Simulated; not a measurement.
# Os4Hf4, r2SCAN: a self-consistent calculation at fixed positions

Program: an electronic-structure code (development build), plane waves with its own PAW datasets. The cell is disordered. It was generated, and needn't be a real material.

## Input

Lengths are in Å, energies in eV and positions fractional. Keys for the starting density, mixing and convergence are left out.

```yaml
crystal:
  lattice:
    - [6.201617, 0.387965, 0.399378]
    - [0.05757, 4.93628, 0.744026]
    - [0.182749, -0.017031, 4.626824]
  atoms:
    - { symbol: Os, position: [0.545328, 0.905034, 0.605293] }
    - { symbol: Os, position: [0.571181, 0.168772, 0.00633] }
    - { symbol: Os, position: [0.779812, 0.338776, 0.555884] }
    - { symbol: Os, position: [0.021757, 0.749773, 0.559092] }
    - { symbol: Hf, position: [0.212177, 0.258274, 0.536974] }
    - { symbol: Hf, position: [0.57705, 0.647362, 0.14812] }
    - { symbol: Hf, position: [0.197484, 0.95638, 0.072199] }
    - { symbol: Hf, position: [0.006322, 0.475008, 0.060183] }
kpoints:
  mp_grid: { grid: [3, 4, 4], shift: [0.5, 0.0, 0.0] }
magnetization:
  spin_polarized: false
scf:
  occupations: { method: fermi_dirac }
  lower_state_search: "off"
hamiltonian:
  pseudopotentials: { kind: paw }
  xc: r2scan
basis:
  ecutwfc: 500
```

## Result

- Free energy: -108516.8111 eV per cell, -13564.6014 eV per atom (its zero depends on the PAW datasets)
- Energy extrapolated to zero smearing: -108516.6847 eV per cell
- Valence electrons: 168
- k-points at the start of the run: 26
- Spin: not polarised

Electrons near each atom are the smooth valence density's integral over a sphere (radii in Å: Os 1.40, Hf 1.40). The spheres may overlap, only waves up to 11 Å⁻¹ are summed, and the values aren't ionic charges.

| Atom | Electrons |
|---|---|
| Os 1 | 15.11 |
| Os 2 | 15.26 |
| Os 3 | 15.15 |
| Os 4 | 15.12 |
| Hf 5 | 24.47 |
| Hf 6 | 24.55 |
| Hf 7 | 24.61 |
| Hf 8 | 24.56 |

Long-wave Fourier components of the smooth valence density, as its integral over the cell times exp(-iG·r), in electrons:

| h k l | d, Å | Re | Im |
|---|---|---|---|
| 1 0 0 | 6.179 | 6.22 | -13.2 |
| 0 1 0 | 4.927 | -4.81 | -3.91 |
| 0 0 1 | 4.561 | 10.5 | -13.7 |
| 1 1 0 | 3.988 | -27.1 | -31.5 |
| 1 0 1 | 3.843 | -6.34 | 3.73 |
| 1 -1 0 | 3.729 | -9.36 | -14.5 |
| 0 1 1 | 3.605 | 9.83 | 25.7 |
| 1 0 -1 | 3.518 | -2.97 | -3.21 |
| 1 1 1 | 3.296 | -9.81 | -20.9 |
| 0 1 -1 | 3.138 | -15.6 | 3.62 |
| 2 0 0 | 3.089 | 12.1 | -46.7 |
| 1 -1 -1 | 2.959 | -13.7 | -2.58 |
| 1 -1 1 | 2.820 | -16.6 | -20.7 |
| 1 1 -1 | 2.776 | 27.7 | -6.54 |

This state isn't known to be the ground state.
